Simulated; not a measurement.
# Ca2Cu2O8, r2SCAN: a self-consistent calculation at fixed positions

Program: an electronic-structure code (development build), plane waves with its own PAW datasets. The cell is a known structure type with other elements put in, at an estimated volume. It was generated, and needn't be a real material.

## Input

Lengths are in Å, energies in eV and positions fractional. Keys for the starting density, mixing and convergence are left out.

```yaml
crystal:
  lattice:
    - [-3.54208014, 3.54208014, 3.11326531]
    - [3.54208014, -3.54208014, 3.11326531]
    - [3.54208014, 3.54208014, -3.11326531]
  atoms:
    - { symbol: Ca, position: [0.0, 0.0, 0.0] }
    - { symbol: Ca, position: [0.75, 0.25, 0.5] }
    - { symbol: Cu, position: [0.5, 0.5, 0.0] }
    - { symbol: Cu, position: [0.25, 0.75, 0.5] }
    - { symbol: O, position: [0.514, 0.332, 0.182] }
    - { symbol: O, position: [0.082, 0.4, 0.318] }
    - { symbol: O, position: [0.15, 0.332, 0.818] }
    - { symbol: O, position: [0.082, 0.764, 0.682] }
    - { symbol: O, position: [0.236, 0.918, 0.318] }
    - { symbol: O, position: [0.668, 0.486, 0.818] }
    - { symbol: O, position: [0.6, 0.918, 0.682] }
    - { symbol: O, position: [0.668, 0.85, 0.182] }
kpoints:
  mp_grid: { grid: [4, 4, 4], shift: [0.0, 0.0, 0.0] }
magnetization:
  spin_polarized: false
scf:
  occupations: { method: fermi_dirac }
  lower_state_search: "off"
hamiltonian:
  pseudopotentials: { kind: paw }
  xc: r2scan
basis:
  ecutwfc: 500
```

## Result

- Free energy: -21440.6323 eV per cell, -1786.7194 eV per atom (its zero depends on the PAW datasets)
- Energy extrapolated to zero smearing: -21440.5012 eV per cell
- Valence electrons: 106
- k-points at the start of the run: 13
- Spin: not polarised

Electrons near each atom are the smooth valence density's integral over a sphere (radii in Å: Ca 1.40, Cu 1.40, O 0.95). The spheres may overlap, only waves up to 11 Å⁻¹ are summed, and the values aren't ionic charges.

| Atom | Electrons |
|---|---|
| Ca 1 | 8.63 |
| Ca 2 | 8.63 |
| Cu 3 | 21.58 |
| Cu 4 | 21.58 |
| O 5 | 5.63 |
| O 6 | 5.63 |
| O 7 | 5.63 |
| O 8 | 5.63 |
| O 9 | 5.63 |
| O 10 | 5.63 |
| O 11 | 5.63 |
| O 12 | 5.63 |

Long-wave Fourier components of the smooth valence density, as its integral over the cell times exp(-iG·r), in electrons:

| h k l | d, Å | Re | Im |
|---|---|---|---|
| 0 1 0 | 4.677 | -11.0 | 11.0 |
| 0 1 -1 | 4.677 | -11.0 | -11.0 |
| 1 0 0 | 4.677 | -11.0 | -11.0 |
| 1 0 -1 | 4.677 | -11.0 | 11.0 |
| 1 -1 1 | 3.542 | 49.6 | 0.00 |
| 1 -1 -1 | 3.542 | 49.6 | 0.00 |
| 0 1 1 | 2.824 | -15.3 | -15.3 |
| 0 1 -2 | 2.824 | -15.3 | 15.3 |
| 1 0 1 | 2.824 | -15.3 | 15.3 |
| 1 0 -2 | 2.824 | -15.3 | -15.3 |
| 1 -2 0 | 2.824 | -15.3 | 15.3 |
| 1 -2 1 | 2.824 | -15.3 | -15.3 |
| 2 -1 0 | 2.824 | -15.3 | 15.3 |
| 2 -1 -1 | 2.824 | -15.3 | -15.3 |

This state isn't known to be the ground state.
